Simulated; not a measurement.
# Zr4O4TeI3, r2SCAN: a self-consistent calculation at fixed positions

Program: an electronic-structure code (development build), plane waves with its own PAW datasets. The cell is a crystal's, with a point defect. It was generated, and needn't be a real material.

## Input

Lengths are in Å, energies in eV and positions fractional. Keys for the starting density, mixing and convergence are left out.

```yaml
crystal:
  lattice:
    - [7.340763, 0.078163, -0.045209]
    - [0.039081, 3.639238, 0.098661]
    - [-0.052002, 0.226973, 8.495583]
  atoms:
    - { symbol: Zr, position: [0.97994, 0.50391, 0.127925] }
    - { symbol: Zr, position: [0.512821, 0.460657, 0.114148] }
    - { symbol: Zr, position: [0.228058, 0.986214, 0.878672] }
    - { symbol: Zr, position: [0.763458, 0.992813, 0.881739] }
    - { symbol: O, position: [0.99709, 0.982924, 0.019932] }
    - { symbol: O, position: [0.520537, 0.969529, 0.014567] }
    - { symbol: O, position: [0.245545, 0.450991, 0.008763] }
    - { symbol: O, position: [0.739521, 0.421295, 0.000613] }
    - { symbol: Te, position: [0.014671, 0.513153, 0.681188] }
    - { symbol: I, position: [0.515422, 0.470889, 0.67151] }
    - { symbol: I, position: [0.242163, 0.955018, 0.319772] }
    - { symbol: I, position: [0.746804, 0.007124, 0.325214] }
kpoints:
  mp_grid: { grid: [3, 5, 2], shift: [0.0, 0.0, 0.5] }
magnetization:
  spin_polarized: false
scf:
  occupations: { method: methfessel_paxton, width: 0.02 }
  lower_state_search: "off"
hamiltonian:
  pseudopotentials: { kind: paw }
  xc: r2scan
total_charge: -2
basis:
  ecutwfc: 500
```

## Result

- Free energy: -48618.5095 eV per cell, -4051.5425 eV per atom (its zero depends on the PAW datasets)
- Energy extrapolated to zero smearing: -48618.5095 eV per cell
- Valence electrons: 141
- k-points at the start of the run: 15
- Spin: not polarised

Electrons near each atom are the smooth valence density's integral over a sphere (radii in Å: Zr 1.40, O 0.95, Te 1.40, I 1.40). The spheres may overlap, only waves up to 11 Å⁻¹ are summed, and the values aren't ionic charges.

| Atom | Electrons |
|---|---|
| Zr 1 | 10.67 |
| Zr 2 | 10.82 |
| Zr 3 | 10.39 |
| Zr 4 | 10.71 |
| O 5 | 6.00 |
| O 6 | 5.95 |
| O 7 | 5.88 |
| O 8 | 6.04 |
| Te 9 | 14.39 |
| I 10 | 15.28 |
| I 11 | 15.30 |
| I 12 | 15.33 |

Long-wave Fourier components of the smooth valence density, as its integral over the cell times exp(-iG·r), in electrons:

| h k l | d, Å | Re | Im |
|---|---|---|---|
| 0 0 1 | 8.486 | 26.8 | -2.60 |
| 1 0 0 | 7.339 | 1.74 | 3.19 |
| 1 0 -1 | 5.588 | 0.78 | 1.83 |
| 1 0 1 | 5.515 | 2.63 | 1.81 |
| 0 0 2 | 4.243 | -8.21 | -2.47 |
| 1 0 -2 | 3.694 | -3.10 | -1.21 |
| 2 0 0 | 3.670 | -1.14 | -8.09 |
| 1 0 2 | 3.652 | -1.52 | 4.64 |
| 0 1 0 | 3.635 | 1.36 | -1.53 |
| 0 1 1 | 3.408 | 2.67 | -24.4 |
| 2 0 -1 | 3.384 | -3.05 | -19.7 |
| 2 0 1 | 3.352 | 3.24 | 20.3 |
| 1 1 0 | 3.286 | 7.23 | 4.68 |
| 0 1 -1 | 3.278 | -1.08 | 17.5 |

This state isn't known to be the ground state.
